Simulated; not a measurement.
# S2NaCr, PBE0: a self-consistent calculation at fixed positions

Program: an electronic-structure code (development build), plane waves with its own PAW datasets. The cell is a crystal's, with a point defect. It was generated, and needn't be a real material.

## Input

Lengths are in Å, energies in eV and positions fractional. Keys for the starting density, mixing and convergence are left out.

```yaml
crystal:
  lattice:
    - [-0.00518, -1.736155, 2.89366]
    - [0.866614, -3.286278, -0.02788]
    - [6.945144, 0.104176, 0.051215]
  atoms:
    - { symbol: S, position: [0.988254, 0.992527, 0.007402] }
    - { symbol: Na, position: [0.502542, 0.999561, 0.500319] }
    - { symbol: S, position: [0.259691, 0.455032, 0.798766] }
    - { symbol: Cr, position: [0.763605, 0.517227, 0.220164], spin: 3.0 }
kpoints:
  mp_grid: { grid: [4, 4, 2], shift: [0, 0, 0] }
magnetization:
  spin_polarized: true
scf:
  occupations: { method: fermi_dirac, width: 0.1036 }
  lower_state_search: full
hamiltonian:
  pseudopotentials: { kind: paw }
  xc: pbe0
basis:
  ecutwfc: 420
```

## Result

The hybrid ran on the mesh above. Its free energy and density were then corrected to a 6×6×3 mesh, by adding the change that a PBE run showed between the two meshes.

- Free energy: -6666.5642 eV per cell, -1666.6410 eV per atom (its zero depends on the PAW datasets)
- Valence electrons: 35
- k-points at the start of the run: 20
- Spin: collinear
- Total spin moment of the cell: about 4.1 μB

Electrons near each atom are the smooth valence density's integral over a sphere (radii in Å: S 1.32, Na 1.40, Cr 1.40). The spheres may overlap, only waves up to 11 Å⁻¹ are summed, and the values aren't ionic charges. The spin moments are the program's own, from other spheres that don't overlap.

| Atom | Electrons | Spin moment, μB |
|---|---|---|
| S 1 | 5.50 | -0.03 |
| Na 2 | 8.52 | 0.07 |
| S 3 | 5.30 | 0.30 |
| Cr 4 | 13.26 | 3.55 |

Long-wave Fourier components of the smooth valence density, as the integral over the cell of the density times exp(-iG·r), in electrons:

| h k l | d, Å | Re | Im |
|---|---|---|---|
| 0 0 1 | 6.673 | 0.69 | -7.83 |
| 0 0 2 | 3.337 | -1.98 | -2.50 |
| 0 1 1 | 2.928 | -4.92 | 6.73 |
| 1 0 0 | 2.912 | -3.50 | 6.97 |
| 1 1 0 | 2.894 | -6.47 | -6.24 |
| 0 1 0 | 2.846 | -2.44 | 0.56 |
| 1 0 -1 | 2.820 | -2.22 | 2.19 |
| 1 1 1 | 2.803 | -2.53 | 0.22 |
| 0 1 2 | 2.541 | 17.7 | 1.52 |
| 1 0 1 | 2.539 | 18.0 | 0.12 |
| 1 1 -1 | 2.529 | 17.2 | -1.95 |
| 0 1 -1 | 2.390 | -7.64 | -6.19 |
| 1 0 -2 | 2.368 | -8.79 | -5.38 |
| 1 1 2 | 2.356 | -6.44 | 6.49 |

This state isn't known to be the ground state. The atoms' spin moments are those before the correction to the finer mesh. A hybrid can settle in a wrong state on a partly filled d or f shell, so these values are doubtful.
